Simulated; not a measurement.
# TlZn4C3, PBE: a self-consistent calculation at fixed positions

Program: an electronic-structure code (development build), plane waves with its own PAW datasets. The cell is a known structure type with other elements put in, at an estimated volume. It was generated, and needn't be a real material.

## Input

Lengths are in Å, energies in eV and positions fractional. Keys for the starting density, mixing and convergence are left out.

```yaml
crystal:
  lattice:
    - [3.545861, 0.0, 0.0]
    - [0.0, 3.545861, 0.0]
    - [0.0, 0.0, 8.795427]
  atoms:
    - { symbol: Tl, position: [0.0, 0.0, 0.5] }
    - { symbol: Zn, position: [0.0, 0.5, 0.15773] }
    - { symbol: Zn, position: [0.5, 0.0, 0.15773] }
    - { symbol: Zn, position: [0.0, 0.5, 0.84227] }
    - { symbol: Zn, position: [0.5, 0.0, 0.84227] }
    - { symbol: C, position: [0.5, 0.5, 0.28642] }
    - { symbol: C, position: [0.5, 0.5, 0.71358] }
    - { symbol: C, position: [0.0, 0.0, 0.0] }
kpoints:
  mp_grid: { grid: [5, 5, 2], shift: [0.5, 0.5, 0.0] }
magnetization:
  spin_polarized: false
scf:
  occupations: { method: fermi_dirac }
  lower_state_search: "off"
hamiltonian:
  pseudopotentials: { kind: paw }
  xc: pbe
basis:
  ecutwfc: 420
```

## Result

- Free energy: -25463.8674 eV per cell, -3182.9834 eV per atom (its zero depends on the PAW datasets)
- Energy extrapolated to zero smearing: -25463.7998 eV per cell
- Valence electrons: 73
- k-points at the start of the run: 12
- Spin: not polarised

Electrons near each atom are the smooth valence density's integral over a sphere (radii in Å: Tl 1.40, Zn 1.40, C 1.06). The spheres may overlap, only waves up to 11 Å⁻¹ are summed, and the values aren't ionic charges.

| Atom | Electrons |
|---|---|
| Tl 1 | 11.18 |
| Zn 2 | 11.80 |
| Zn 3 | 11.80 |
| Zn 4 | 11.80 |
| Zn 5 | 11.80 |
| C 6 | 3.52 |
| C 7 | 3.52 |
| C 8 | 3.65 |

Long-wave Fourier components of the smooth valence density, as its integral over the cell times exp(-iG·r), in electrons:

| h k l | d, Å | Re | Im |
|---|---|---|---|
| 0 0 1 | 8.795 | 15.1 | 0.00 |
| 0 0 2 | 4.398 | -9.01 | 0.00 |
| 0 1 0 | 3.546 | 5.25 | 0.00 |
| 1 0 0 | 3.546 | 5.25 | 0.00 |
| 0 1 1 | 3.289 | -3.78 | 0.00 |
| 0 1 -1 | 3.289 | -3.78 | 0.00 |
| 1 0 1 | 3.289 | -3.78 | 0.00 |
| 1 0 -1 | 3.289 | -3.78 | 0.00 |
| 0 0 3 | 2.932 | -34.3 | 0.00 |
| 0 1 2 | 2.760 | 12.2 | 0.00 |
| 0 1 -2 | 2.760 | 12.2 | 0.00 |
| 1 0 2 | 2.760 | 12.2 | 0.00 |
| 1 0 -2 | 2.760 | 12.2 | 0.00 |
| 1 1 0 | 2.507 | -19.1 | 0.00 |

This state isn't known to be the ground state.
